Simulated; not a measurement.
# F6CrHg, r2SCAN: a self-consistent calculation at fixed positions

Program: an electronic-structure code (development build), plane waves with its own PAW datasets. The cell is a crystal's, with a point defect. It was generated, and needn't be a real material.

## Input

Lengths are in Å, energies in eV and positions fractional. Keys for the starting density, mixing and convergence are left out.

```yaml
crystal:
  lattice:
    - [5.102292, -0.034135, 0.000516]
    - [-2.580708, 4.402294, 0.001464]
    - [0.020186, -2.921637, 4.710229]
  atoms:
    - { symbol: F, position: [0.239089, 0.857766, 0.780427] }
    - { symbol: F, position: [0.922824, 0.166951, 0.773472] }
    - { symbol: F, position: [0.605184, 0.562311, 0.794959] }
    - { symbol: F, position: [0.765334, 0.135665, 0.223263] }
    - { symbol: Cr, position: [0.096117, 0.831347, 0.210012] }
    - { symbol: F, position: [0.37778, 0.447117, 0.208007] }
    - { symbol: F, position: [0.987442, 0.978346, 0.993592] }
    - { symbol: Hg, position: [0.503929, 0.03141, 0.503588] }
kpoints:
  mp_grid: { grid: [4, 5, 4], shift: [0.0, 0.0, 0.0] }
magnetization:
  spin_polarized: true
scf:
  occupations: { method: fermi_dirac }
hamiltonian:
  pseudopotentials: { kind: paw }
  xc: r2scan
total_charge: -1
basis:
  ecutwfc: 500
```

## Result

- Free energy: -22049.7444 eV per cell, -2756.2180 eV per atom (its zero depends on the PAW datasets)
- Energy extrapolated to zero smearing: -22049.7235 eV per cell
- Valence electrons: 77
- k-points at the start of the run: 42
- Spin: collinear
- Total spin moment of the cell: about 3.0 μB

Electrons near each atom are the smooth valence density's integral over a sphere (radii in Å: F 0.96, Cr 1.40, Hg 1.40). The spheres may overlap, only waves up to 11 Å⁻¹ are summed, and the values aren't ionic charges. The spin moments are the program's own, from other spheres that don't overlap.

| Atom | Electrons | Spin moment, μB |
|---|---|---|
| F 1 | 6.69 | -0.05 |
| F 2 | 6.70 | -0.05 |
| F 3 | 6.66 | -0.22 |
| F 4 | 6.70 | -0.01 |
| Cr 5 | 13.53 | 2.98 |
| F 6 | 6.65 | -0.14 |
| F 7 | 6.66 | -0.54 |
| Hg 8 | 18.91 | 0.07 |

Long-wave Fourier components of the smooth valence density, as its integral over the cell times exp(-iG·r), in electrons:

| h k l | d, Å | Re | Im |
|---|---|---|---|
| 0 0 1 | 4.711 | -0.32 | -4.10 |
| 1 -1 0 | 4.233 | -7.07 | -6.34 |
| 1 0 0 | 4.188 | -3.18 | -3.18 |
| 0 1 -1 | 4.187 | -9.83 | 7.25 |
| 1 -1 1 | 3.757 | 17.7 | 1.83 |
| 0 1 0 | 3.727 | 24.5 | 2.32 |
| 1 0 -1 | 3.725 | 25.2 | 2.44 |
| 1 -1 -1 | 2.764 | 20.8 | -0.53 |
| 1 0 1 | 2.752 | 13.4 | -3.71 |
| 0 1 -2 | 2.750 | 11.8 | -2.92 |
| 1 -2 1 | 2.551 | 1.11 | 5.72 |
| 2 -1 0 | 2.551 | -4.41 | -0.43 |
| 1 1 -1 | 2.522 | 0.34 | 2.27 |
| 1 -1 2 | 2.384 | -7.20 | 0.53 |

This state isn't known to be the ground state.
